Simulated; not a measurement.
# Sm4Rh4, r2SCAN: a self-consistent calculation at fixed positions

Program: an electronic-structure code (development build), plane waves with its own PAW datasets. The cell is disordered. It was generated, and needn't be a real material.

## Input

Lengths are in Å, energies in eV and positions fractional. Keys for the starting density, mixing and convergence are left out.

```yaml
crystal:
  lattice:
    - [6.115038, -0.336808, 0.435599]
    - [-0.703807, 5.306626, -0.801601]
    - [0.20268, 0.953785, 5.490842]
  atoms:
    - { symbol: Sm, position: [0.602042, 0.934103, 0.120559] }
    - { symbol: Sm, position: [0.137122, 0.491873, 0.070478] }
    - { symbol: Sm, position: [0.368979, 0.829387, 0.643976] }
    - { symbol: Sm, position: [0.574828, 0.381493, 0.783579] }
    - { symbol: Rh, position: [0.710919, 0.483876, 0.271849] }
    - { symbol: Rh, position: [0.015182, 0.373587, 0.605668] }
    - { symbol: Rh, position: [0.337242, 0.238042, 0.380186] }
    - { symbol: Rh, position: [0.002174, 0.863592, 0.373153] }
kpoints:
  mp_grid: { grid: [3, 4, 3], shift: [0.5, 0.0, 0.0] }
magnetization:
  spin_polarized: false
scf:
  occupations: { method: fermi_dirac }
  lower_state_search: standard
hamiltonian:
  pseudopotentials: { kind: paw }
  xc: r2scan
basis:
  ecutwfc: 500
```

## Result

- Free energy: -58673.7007 eV per cell, -7334.2126 eV per atom (its zero depends on the PAW datasets)
- Energy extrapolated to zero smearing: -58673.3778 eV per cell
- Valence electrons: 132
- k-points at the start of the run: 19
- Spin: not polarised

Electrons near each atom are the smooth valence density's integral over a sphere (radii in Å: Sm 1.40, Rh 1.40). The spheres may overlap, only waves up to 11 Å⁻¹ are summed, and the values aren't ionic charges.

| Atom | Electrons |
|---|---|
| Sm 1 | 13.90 |
| Sm 2 | 13.94 |
| Sm 3 | 14.00 |
| Sm 4 | 13.95 |
| Rh 5 | 16.49 |
| Rh 6 | 16.27 |
| Rh 7 | 16.62 |
| Rh 8 | 16.21 |

Long-wave Fourier components of the smooth valence density, as the integral over the cell of the density times exp(-iG·r), in electrons:

| h k l | d, Å | Re | Im |
|---|---|---|---|
| 1 0 0 | 5.992 | -4.31 | -5.77 |
| 0 0 1 | 5.547 | -18.9 | -17.8 |
| 0 1 0 | 5.307 | -18.5 | -8.37 |
| 1 -1 0 | 4.428 | -6.80 | -10.1 |
| 1 0 1 | 4.295 | -3.40 | 4.90 |
| 0 1 1 | 3.907 | -0.14 | -0.24 |
| 1 0 -1 | 3.878 | -19.0 | 16.2 |
| 0 1 -1 | 3.766 | -9.97 | 10.5 |
| 1 1 0 | 3.634 | -11.9 | -1.88 |
| 1 -1 1 | 3.538 | -21.9 | -1.07 |
| 1 -1 -1 | 3.387 | 3.58 | 31.8 |
| 1 1 1 | 3.169 | 8.30 | 22.8 |
| 2 0 0 | 2.996 | 12.6 | -13.0 |
| 1 1 -1 | 2.925 | -14.5 | -1.22 |

This state isn't known to be the ground state. Spin polarisation was switched off, and a magnetic state may lie much lower.
